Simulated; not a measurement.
# Ho2Se2, PBE +U: a self-consistent calculation at fixed positions

Program: an electronic-structure code (development build), plane waves with its own PAW datasets. The cell matches entry 9008648 of the Crystallography Open Database, at 1.042 times its volume per atom.

## Input

Lengths are in Å, energies in eV and positions fractional. Keys for the starting density, mixing and convergence are left out.

```yaml
crystal:
  lattice:
    - [2.87915371, 5.75830742, 2.87915371]
    - [2.87915371, 0.0, 2.87915371]
    - [-2.87915371, 0.0, 2.87915371]
  atoms:
    - { symbol: Ho, position: [0.0, 0.0, 0.0], spin: 4.0 }
    - { symbol: Ho, position: [0.5, 0.0, 0.5], spin: -4.0 }
    - { symbol: Se, position: [0.0, 0.5, 0.5] }
    - { symbol: Se, position: [0.5, 0.5, 0.0] }
kpoints:
  mp_grid: { grid: [3, 5, 5], shift: [0.0, 0.0, 0.0] }
magnetization:
  spin_polarized: true
scf:
  occupations: { method: fermi_dirac }
hamiltonian:
  pseudopotentials: { kind: paw }
  xc: pbe
  hubbard:
    projectors: all-electron-ortho-atomic
    sites: [{ species: Ho, l: f, u_eff: 2.05 }]
basis:
  ecutwfc: 420
```

## Result

- Free energy: -33583.9397 eV per cell, -8395.9849 eV per atom (its zero depends on the PAW datasets)
- Energy extrapolated to zero smearing: -33583.8801 eV per cell
- Valence electrons: 74
- k-points at the start of the run: 38 (the crystal's symmetry wasn't imposed)
- Spin: collinear
- Total spin moment of the cell: about 0.0 μB

Electrons near each atom are the smooth valence density's integral over a sphere (radii in Å: Ho 1.40, Se 1.40). The spheres may overlap, only waves up to 11 Å⁻¹ are summed, and the values aren't ionic charges. The spin moments are the program's own, from other spheres that don't overlap.

| Atom | Electrons | Spin moment, μB |
|---|---|---|
| Ho 1 | 18.95 | 3.29 |
| Ho 2 | 18.95 | -3.29 |
| Se 3 | 15.22 | -0.01 |
| Se 4 | 15.22 | 0.01 |

Long-wave Fourier components of the smooth valence density, as its integral over the cell times exp(-iG·r), in electrons:

| h k l | d, Å | Re | Im |
|---|---|---|---|
| 0 1 0 | 3.325 | 5.72 | 0.00 |
| 1 0 1 | 3.325 | 5.73 | 0.00 |
| 1 0 -1 | 3.325 | 5.73 | 0.00 |
| 2 1 0 | 3.325 | 5.73 | 0.00 |
| 1 1 1 | 2.879 | 47.7 | 0.00 |
| 1 1 -1 | 2.879 | 47.7 | 0.00 |
| 2 0 0 | 2.879 | 47.7 | 0.00 |
| 3 1 -1 | 2.036 | 35.1 | 0.00 |
| 3 1 1 | 2.036 | 35.1 | 0.00 |
| 0 0 2 | 2.036 | 35.1 | 0.00 |
| 1 -1 1 | 2.036 | 35.1 | 0.00 |
| 1 -1 -1 | 2.036 | 35.1 | 0.00 |
| 2 2 0 | 2.036 | 35.1 | 0.00 |
| 0 1 -2 | 1.736 | 2.35 | 0.00 |

This state isn't known to be the ground state. An open f shell has many self-consistent states, and a run often ends in a higher one.
